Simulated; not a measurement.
# Ta4Te8Os4, r2SCAN: a self-consistent calculation at fixed positions

Program: an electronic-structure code (development build), plane waves with its own PAW datasets. The cell is a known structure type with other elements put in, at an estimated volume. It was generated, and needn't be a real material.

## Input

Lengths are in Å, energies in eV and positions fractional. Keys for the starting density, mixing and convergence are left out.

```yaml
crystal:
  lattice:
    - [8.32231, 0.0, 0.0]
    - [0.0, 6.395471, 0.0]
    - [-3.586247, 0.0, 7.102945]
  atoms:
    - { symbol: Ta, position: [0.4904, 0.4846, 0.1994] }
    - { symbol: Ta, position: [0.5096, 0.9846, 0.3006] }
    - { symbol: Ta, position: [0.5096, 0.5154, 0.8006] }
    - { symbol: Ta, position: [0.4904, 0.0154, 0.6994] }
    - { symbol: Te, position: [0.1804, 0.7501, 0.091] }
    - { symbol: Te, position: [0.8196, 0.2501, 0.409] }
    - { symbol: Te, position: [0.8196, 0.2499, 0.909] }
    - { symbol: Te, position: [0.1804, 0.7499, 0.591] }
    - { symbol: Te, position: [0.7276, 0.7431, 0.6378] }
    - { symbol: Te, position: [0.2724, 0.2431, 0.8622] }
    - { symbol: Te, position: [0.2724, 0.2569, 0.3622] }
    - { symbol: Te, position: [0.7276, 0.7569, 0.1378] }
    - { symbol: Os, position: [0.3985, 0.6526, 0.4442] }
    - { symbol: Os, position: [0.6015, 0.1526, 0.0558] }
    - { symbol: Os, position: [0.6015, 0.3474, 0.5558] }
    - { symbol: Os, position: [0.3985, 0.8474, 0.9442] }
kpoints:
  mp_grid: { grid: [3, 3, 3], shift: [0.0, 0.5, 0.0] }
magnetization:
  spin_polarized: false
scf:
  occupations: { method: fermi_dirac }
  lower_state_search: "off"
hamiltonian:
  pseudopotentials: { kind: paw }
  xc: r2scan
basis:
  ecutwfc: 500
```

## Result

- Free energy: -141327.2168 eV per cell, -8832.9511 eV per atom (its zero depends on the PAW datasets)
- Energy extrapolated to zero smearing: -141327.0639 eV per cell
- Valence electrons: 244
- k-points at the start of the run: 10
- Spin: not polarised

Electrons near each atom are the smooth valence density's integral over a sphere (radii in Å: Ta 1.40, Te 1.40, Os 1.40). The spheres may overlap, only waves up to 11 Å⁻¹ are summed, and the values aren't ionic charges.

| Atom | Electrons |
|---|---|
| Ta 1 | 11.30 |
| Ta 2 | 11.30 |
| Ta 3 | 11.30 |
| Ta 4 | 11.30 |
| Te 5 | 14.27 |
| Te 6 | 14.27 |
| Te 7 | 14.27 |
| Te 8 | 14.27 |
| Te 9 | 14.31 |
| Te 10 | 14.31 |
| Te 11 | 14.31 |
| Te 12 | 14.31 |
| Os 13 | 15.42 |
| Os 14 | 15.42 |
| Os 15 | 15.42 |
| Os 16 | 15.42 |

Long-wave Fourier components of the smooth valence density, as its integral over the cell times exp(-iG·r), in electrons:

| h k l | d, Å | Re | Im |
|---|---|---|---|
| 1 0 0 | 7.429 | -75.9 | 0.00 |
| 1 1 0 | 4.847 | 20.5 | 0.00 |
| 1 -1 0 | 4.847 | -20.5 | 0.00 |
| 0 1 1 | 4.753 | 16.7 | 0.00 |
| 0 1 -1 | 4.753 | 16.7 | 0.00 |
| 1 1 -1 | 4.698 | -19.7 | 0.00 |
| 1 -1 -1 | 4.698 | -19.7 | 0.00 |
| 1 0 -2 | 3.977 | -14.8 | 0.00 |
| 2 0 0 | 3.715 | -25.3 | 0.00 |
| 0 0 2 | 3.551 | 18.4 | 0.00 |
| 1 1 1 | 3.547 | -0.89 | 0.00 |
| 1 -1 1 | 3.547 | -0.89 | 0.00 |
| 2 1 -1 | 3.480 | 7.81 | 0.00 |
| 2 -1 -1 | 3.480 | 7.81 | 0.00 |

This state isn't known to be the ground state.
